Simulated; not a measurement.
# NdB6, PBE: a self-consistent calculation at fixed positions

Program: an electronic-structure code (development build), plane waves with its own PAW datasets. The cell is a known structure type with other elements put in, at an estimated volume. It was generated, and needn't be a real material.

## Input

Lengths are in Å, energies in eV and positions fractional. Keys for the starting density, mixing and convergence are left out.

```yaml
crystal:
  lattice:
    - [4.09526, 0.0, 0.0]
    - [0.0, 4.09526, 0.0]
    - [0.0, 0.0, 4.09526]
  atoms:
    - { symbol: Nd, position: [0.5, 0.5, 0.5] }
    - { symbol: B, position: [0.0, 0.0, 0.2967] }
    - { symbol: B, position: [0.0, 0.0, 0.7033] }
    - { symbol: B, position: [0.2967, 0.0, 0.0] }
    - { symbol: B, position: [0.7033, 0.0, 0.0] }
    - { symbol: B, position: [0.0, 0.2967, 0.0] }
    - { symbol: B, position: [0.0, 0.7033, 0.0] }
kpoints:
  mp_grid: { grid: [5, 5, 5], shift: [0.0, 0.0, 0.0] }
magnetization:
  spin_polarized: false
scf:
  occupations: { method: gaussian, width: 0.0338 }
  lower_state_search: "off"
hamiltonian:
  pseudopotentials: { kind: paw }
  xc: pbe
basis:
  ecutwfc: 420
```

## Result

- Free energy: -8268.1685 eV per cell, -1181.1669 eV per atom (its zero depends on the PAW datasets)
- Energy extrapolated to zero smearing: -8268.1633 eV per cell
- Valence electrons: 32
- k-points at the start of the run: 10
- Spin: not polarised

Electrons near each atom are the smooth valence density's integral over a sphere (radii in Å: Nd 1.40, B 1.15). The spheres may overlap, only waves up to 11 Å⁻¹ are summed, and the values aren't ionic charges.

| Atom | Electrons |
|---|---|
| Nd 1 | 11.49 |
| B 2 | 3.71 |
| B 3 | 3.71 |
| B 4 | 3.71 |
| B 5 | 3.71 |
| B 6 | 3.71 |
| B 7 | 3.71 |

Long-wave Fourier components of the smooth valence density, as its integral over the cell times exp(-iG·r), in electrons:

| h k l | d, Å | Re | Im |
|---|---|---|---|
| 0 0 1 | 4.095 | -2.01 | 0.00 |
| 0 1 0 | 4.095 | -2.01 | 0.00 |
| 1 0 0 | 4.095 | -2.01 | 0.00 |
| 0 1 1 | 2.896 | 7.36 | 0.00 |
| 0 1 -1 | 2.896 | 7.36 | 0.00 |
| 1 0 1 | 2.896 | 7.36 | 0.00 |
| 1 0 -1 | 2.896 | 7.36 | 0.00 |
| 1 1 0 | 2.896 | 7.36 | 0.00 |
| 1 -1 0 | 2.896 | 7.36 | 0.00 |
| 1 1 1 | 2.364 | -6.20 | 0.00 |
| 1 1 -1 | 2.364 | -6.20 | 0.00 |
| 1 -1 1 | 2.364 | -6.20 | 0.00 |
| 1 -1 -1 | 2.364 | -6.20 | 0.00 |
| 0 0 2 | 2.048 | 4.81 | 0.00 |

This state isn't known to be the ground state.
